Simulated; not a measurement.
# LaBAl2Ru2, r2SCAN with spin-orbit coupling: a self-consistent calculation at fixed positions

Program: an electronic-structure code (development build), plane waves with its own PAW datasets. The cell is strained, with displaced atoms. It was generated, and needn't be a real material.

## Input

Lengths are in Å, energies in eV and positions fractional. Keys for the starting density, mixing and convergence are left out.

```yaml
crystal:
  lattice:
    - [4.317113, -0.005201, 0.006601]
    - [-0.005201, 4.277829, -0.012621]
    - [0.008875, -0.016969, 5.764735]
  atoms:
    - { symbol: La, position: [0.023135, 0.994878, 0.519601] }
    - { symbol: B, position: [0.961613, 0.997933, 0.982388] }
    - { symbol: Al, position: [0.519618, 0.49726, 0.244264] }
    - { symbol: Al, position: [0.529883, 0.477846, 0.745433] }
    - { symbol: Ru, position: [0.990082, 0.511328, 0.980419] }
    - { symbol: Ru, position: [0.519178, 0.95552, 0.976172] }
kpoints:
  mp_grid: { grid: [4, 4, 3], shift: [0.5, 0.5, 0.5] }
magnetization:
  noncollinear: true
  spin_orbit: true
scf:
  occupations: { method: gaussian, width: 0.0267 }
hamiltonian:
  pseudopotentials: { kind: paw_fr }
  xc: r2scan
basis:
  ecutwfc: 500
```

## Result

- Free energy: -19259.3323 eV per cell, -3209.8887 eV per atom (its zero depends on the PAW datasets)
- Energy extrapolated to zero smearing: -19259.3323 eV per cell
- Valence electrons: 52
- k-points at the start of the run: 24
- Spin: spinor wavefunctions, with every site's spin moment under 0.01 μB

Electrons near each atom are the smooth valence density's integral over a sphere (radii in Å: La 1.40, B 1.15, Al 1.40, Ru 1.40). The spheres may overlap, only waves up to 11 Å⁻¹ are summed, and the values aren't ionic charges.

| Atom | Electrons |
|---|---|
| La 1 | 8.17 |
| B 2 | 3.14 |
| Al 3 | 2.21 |
| Al 4 | 2.45 |
| Ru 5 | 15.41 |
| Ru 6 | 15.49 |

Long-wave Fourier components of the smooth valence density, as its integral over the cell times exp(-iG·r), in electrons:

| h k l | d, Å | Re | Im |
|---|---|---|---|
| 0 0 1 | 5.765 | 22.0 | 5.08 |
| 1 0 0 | 4.317 | 5.66 | 2.29 |
| 0 1 0 | 4.278 | 5.22 | 4.34 |
| 1 0 1 | 3.461 | -3.46 | 3.63 |
| 1 0 -1 | 3.450 | -2.84 | 2.62 |
| 0 1 -1 | 3.445 | -3.20 | 2.62 |
| 0 1 1 | 3.426 | -4.11 | 4.65 |
| 1 -1 0 | 3.042 | -12.4 | 1.89 |
| 1 1 0 | 3.035 | -13.0 | -1.66 |
| 0 0 2 | 2.882 | 21.7 | 4.31 |
| 1 -1 1 | 2.698 | -18.8 | 1.31 |
| 1 1 -1 | 2.688 | -19.3 | 1.20 |
| 1 -1 -1 | 2.684 | -18.1 | 4.78 |
| 1 1 1 | 2.683 | -18.9 | -2.46 |

This state isn't known to be the ground state.
